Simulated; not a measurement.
# Se2Ta, PBE: a self-consistent calculation at fixed positions

Program: an electronic-structure code (development build), plane waves with its own PAW datasets. The cell is a known structure type with other elements put in, then strained and with its atoms displaced. It was generated, and needn't be a real material.

## Input

Lengths are in Å, energies in eV and positions fractional. Keys for the starting density, mixing and convergence are left out.

```yaml
crystal:
  lattice:
    - [3.361643, 0.026814, -0.025557]
    - [-1.6576, 2.98894, -0.008159]
    - [-1.723263, 0.939905, 6.82296]
  atoms:
    - { symbol: Se, position: [0.703698, 0.234853, 0.236987] }
    - { symbol: Ta, position: [0.345408, 0.696333, 0.9824] }
    - { symbol: Se, position: [0.667783, 0.517598, 0.75905] }
kpoints:
  mp_grid: { grid: [6, 6, 3], shift: [0.5, 0.5, 0.5] }
magnetization:
  spin_polarized: false
scf:
  occupations: { method: fermi_dirac }
  lower_state_search: "off"
hamiltonian:
  pseudopotentials: { kind: paw }
  xc: pbe
basis:
  ecutwfc: 420
```

## Result

- Free energy: -20872.2425 eV per cell, -6957.4142 eV per atom (its zero depends on the PAW datasets)
- Energy extrapolated to zero smearing: -20872.2069 eV per cell
- Valence electrons: 45
- k-points at the start of the run: 54
- Spin: not polarised

Electrons near each atom are the smooth valence density's integral over a sphere (radii in Å: Se 1.40, Ta 1.40). The spheres may overlap, only waves up to 11 Å⁻¹ are summed, and the values aren't ionic charges.

| Atom | Electrons |
|---|---|
| Se 1 | 15.12 |
| Ta 2 | 11.43 |
| Se 3 | 15.37 |

Long-wave Fourier components of the smooth valence density, as its integral over the cell times exp(-iG·r), in electrons:

| h k l | d, Å | Re | Im |
|---|---|---|---|
| 0 0 1 | 6.816 | 13.1 | 1.23 |
| 0 0 2 | 3.408 | -15.9 | 1.08 |
| 0 1 0 | 2.976 | -11.9 | -3.46 |
| 1 0 0 | 2.914 | -11.9 | 14.3 |
| 1 -1 -1 | 2.887 | -10.2 | -11.9 |
| 0 1 1 | 2.870 | -14.9 | -6.73 |
| 1 0 -1 | 2.852 | -5.48 | -1.14 |
| 1 -1 0 | 2.797 | -7.65 | -5.62 |
| 0 1 -1 | 2.604 | 9.14 | 15.3 |
| 1 -1 -2 | 2.538 | 1.01 | 12.2 |
| 1 0 1 | 2.535 | -2.11 | -5.30 |
| 1 0 -2 | 2.417 | 3.08 | -20.0 |
| 0 1 2 | 2.404 | 4.08 | 10.8 |
| 1 -1 1 | 2.366 | 2.01 | 17.1 |

This state isn't known to be the ground state.
